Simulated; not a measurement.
# N2F6H6Ga2, a composed functional: a self-consistent calculation at fixed positions

Program: an electronic-structure code (development build), plane waves with its own PAW datasets. The cell is strained, with displaced atoms. It was generated, and needn't be a real material.

## Input

Lengths are in Å, energies in eV and positions fractional. Keys for the starting density, mixing and convergence are left out.

```yaml
crystal:
  lattice:
    - [-5.541612, 0.11175, 0.16233]
    - [0.11175, -5.361324, 0.127902]
    - [-0.202914, 2.564807, 4.683676]
  atoms:
    - { symbol: "N", position: [0.7693, 0.326525, 0.170472] }
    - { symbol: "N", position: [0.223221, 0.841754, 0.184224] }
    - { symbol: F, position: [0.720842, 0.961457, 0.409543] }
    - { symbol: F, position: [0.276905, 0.46545, 0.408807] }
    - { symbol: F, position: [0.488318, 0.406876, 0.814682] }
    - { symbol: F, position: [0.498096, 0.91359, 0.812822] }
    - { symbol: H, position: [0.71492, 0.54354, 0.271359] }
    - { symbol: H, position: [0.281555, 0.728291, 0.263271] }
    - { symbol: H, position: [0.296778, 0.051852, 0.273801] }
    - { symbol: H, position: [0.719954, 0.220585, 0.264451] }
    - { symbol: Ga, position: [0.739687, 0.157593, 0.81389] }
    - { symbol: Ga, position: [0.247115, 0.648836, 0.804266] }
    - { symbol: H, position: [0.932846, 0.356274, 0.228811] }
    - { symbol: H, position: [0.069736, 0.867085, 0.234814] }
    - { symbol: F, position: [0.994353, 0.388002, 0.773243] }
    - { symbol: F, position: [0.999587, 0.889479, 0.781139] }
kpoints:
  mp_grid: { grid: [3, 4, 4], shift: [0.0, 0.0, 0.5] }
magnetization:
  spin_polarized: false
scf:
  occupations: { method: fermi_dirac, width: 0.0924 }
  lower_state_search: "off"
hamiltonian:
  pseudopotentials: { kind: paw }
  xc: { exchange: { rpw86: 0.88, pbe: 0.12 }, correlation: pbe }
basis:
  ecutwfc: 420
```

## Result

- Free energy: -13383.8061 eV per cell, -836.4879 eV per atom (its zero depends on the PAW datasets)
- Energy extrapolated to zero smearing: -13383.8061 eV per cell
- Valence electrons: 84
- k-points at the start of the run: 24
- Spin: not polarised

Electrons near each atom are the smooth valence density's integral over a sphere (radii in Å: N 1.02, F 0.96, H 0.66, Ga 1.40). The spheres may overlap, only waves up to 11 Å⁻¹ are summed, and the values aren't ionic charges.

| Atom | Electrons |
|---|---|
| N 1 | 5.80 |
| N 2 | 5.80 |
| F 3 | 6.70 |
| F 4 | 6.72 |
| F 5 | 6.76 |
| F 6 | 6.79 |
| H 7 | 0.83 |
| H 8 | 1.07 |
| H 9 | 0.83 |
| H 10 | 1.12 |
| Ga 11 | 13.57 |
| Ga 12 | 13.37 |
| H 13 | 1.07 |
| H 14 | 1.30 |
| F 15 | 6.78 |
| F 16 | 6.75 |

Long-wave Fourier components of the smooth valence density, as its integral over the cell times exp(-iG·r), in electrons:

| h k l | d, Å | Re | Im |
|---|---|---|---|
| 1 0 0 | 5.530 | -0.79 | -0.33 |
| 0 1 0 | 4.764 | 0.13 | -0.69 |
| 0 0 1 | 4.737 | 7.83 | 25.3 |
| 0 1 -1 | 4.564 | 0.02 | -0.22 |
| 1 0 1 | 3.712 | -0.03 | 0.60 |
| 1 -1 1 | 3.641 | -19.3 | -17.3 |
| 1 -1 0 | 3.623 | -21.7 | 16.5 |
| 1 1 0 | 3.596 | 20.6 | 18.3 |
| 1 0 -1 | 3.493 | -0.66 | 0.75 |
| 1 1 -1 | 3.410 | 20.2 | -14.5 |
| 0 1 1 | 2.781 | 0.64 | -1.52 |
| 2 0 0 | 2.765 | -13.5 | -0.52 |
| 0 2 -1 | 2.676 | -13.3 | -0.06 |
| 0 1 -2 | 2.662 | 0.09 | -0.85 |

This state isn't known to be the ground state.
